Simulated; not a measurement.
# Ba2Zn2F8, a composed functional: a self-consistent calculation at fixed positions

Program: an electronic-structure code (development build), plane waves with its own PAW datasets. The cell matches entry 2104449 of the Crystallography Open Database, at 0.965 times its volume per atom.

## Input

Lengths are in Å, energies in eV and positions fractional. Keys for the starting density, mixing and convergence are left out.

```yaml
crystal:
  lattice:
    - [2.07086591, 7.17184881, 0.0]
    - [2.07086591, -7.17184881, 0.0]
    - [0.0, 0.0, -5.76768297]
  atoms:
    - { symbol: Ba, position: [0.8521, 0.1479, 0.4629] }
    - { symbol: Ba, position: [0.1479, 0.8521, 0.9629] }
    - { symbol: Zn, position: [0.41289, 0.58711, 0.0] }
    - { symbol: Zn, position: [0.58711, 0.41289, 0.5] }
    - { symbol: F, position: [0.3027, 0.6973, 0.2004] }
    - { symbol: F, position: [0.6973, 0.3027, 0.7004] }
    - { symbol: F, position: [0.3297, 0.6703, 0.7377] }
    - { symbol: F, position: [0.6703, 0.3297, 0.2377] }
    - { symbol: F, position: [0.4707, 0.5293, 0.3273] }
    - { symbol: F, position: [0.5293, 0.4707, 0.8273] }
    - { symbol: F, position: [0.9217, 0.0783, 0.0169] }
    - { symbol: F, position: [0.0783, 0.9217, 0.5169] }
kpoints:
  mp_grid: { grid: [5, 5, 3], shift: [0.5, 0.5, 0.0] }
magnetization:
  spin_polarized: false
scf:
  occupations: { method: methfessel_paxton, width: 0.1566 }
  lower_state_search: "off"
hamiltonian:
  pseudopotentials: { kind: paw }
  xc: { exchange: r2scan, correlation: pbesol }
basis:
  ecutwfc: 500
```

## Result

- Free energy: -25118.7391 eV per cell, -2093.2283 eV per atom (its zero depends on the PAW datasets)
- Energy extrapolated to zero smearing: -25118.7391 eV per cell
- Valence electrons: 100
- k-points at the start of the run: 18
- Spin: not polarised

Electrons near each atom are the smooth valence density's integral over a sphere (radii in Å: Ba 1.40, Zn 1.40, F 0.96). The spheres may overlap, only waves up to 11 Å⁻¹ are summed, and the values aren't ionic charges.

| Atom | Electrons |
|---|---|
| Ba 1 | 7.34 |
| Ba 2 | 7.34 |
| Zn 3 | 11.80 |
| Zn 4 | 11.80 |
| F 5 | 6.79 |
| F 6 | 6.79 |
| F 7 | 6.79 |
| F 8 | 6.79 |
| F 9 | 6.79 |
| F 10 | 6.79 |
| F 11 | 6.77 |
| F 12 | 6.77 |

Long-wave Fourier components of the smooth valence density, as its integral over the cell times exp(-iG·r), in electrons:

| h k l | d, Å | Re | Im |
|---|---|---|---|
| 1 -1 0 | 7.172 | 7.66 | 0.00 |
| 1 -1 1 | 4.495 | 4.55 | 16.6 |
| 1 -1 -1 | 4.495 | -4.55 | 16.6 |
| 0 1 0 | 3.979 | -21.2 | 0.00 |
| 1 0 0 | 3.979 | -21.2 | 0.00 |
| 2 -2 0 | 3.586 | -16.1 | 0.00 |
| 0 1 1 | 3.275 | 0.11 | 11.5 |
| 0 1 -1 | 3.275 | -0.11 | 11.5 |
| 1 0 1 | 3.275 | -0.11 | -11.5 |
| 1 0 -1 | 3.275 | 0.11 | -11.5 |
| 1 -2 0 | 3.131 | 6.56 | 0.00 |
| 2 -1 0 | 3.131 | 6.56 | 0.00 |
| 2 -2 1 | 3.045 | 6.69 | 21.7 |
| 2 -2 -1 | 3.045 | -6.69 | 21.7 |

This state isn't known to be the ground state.
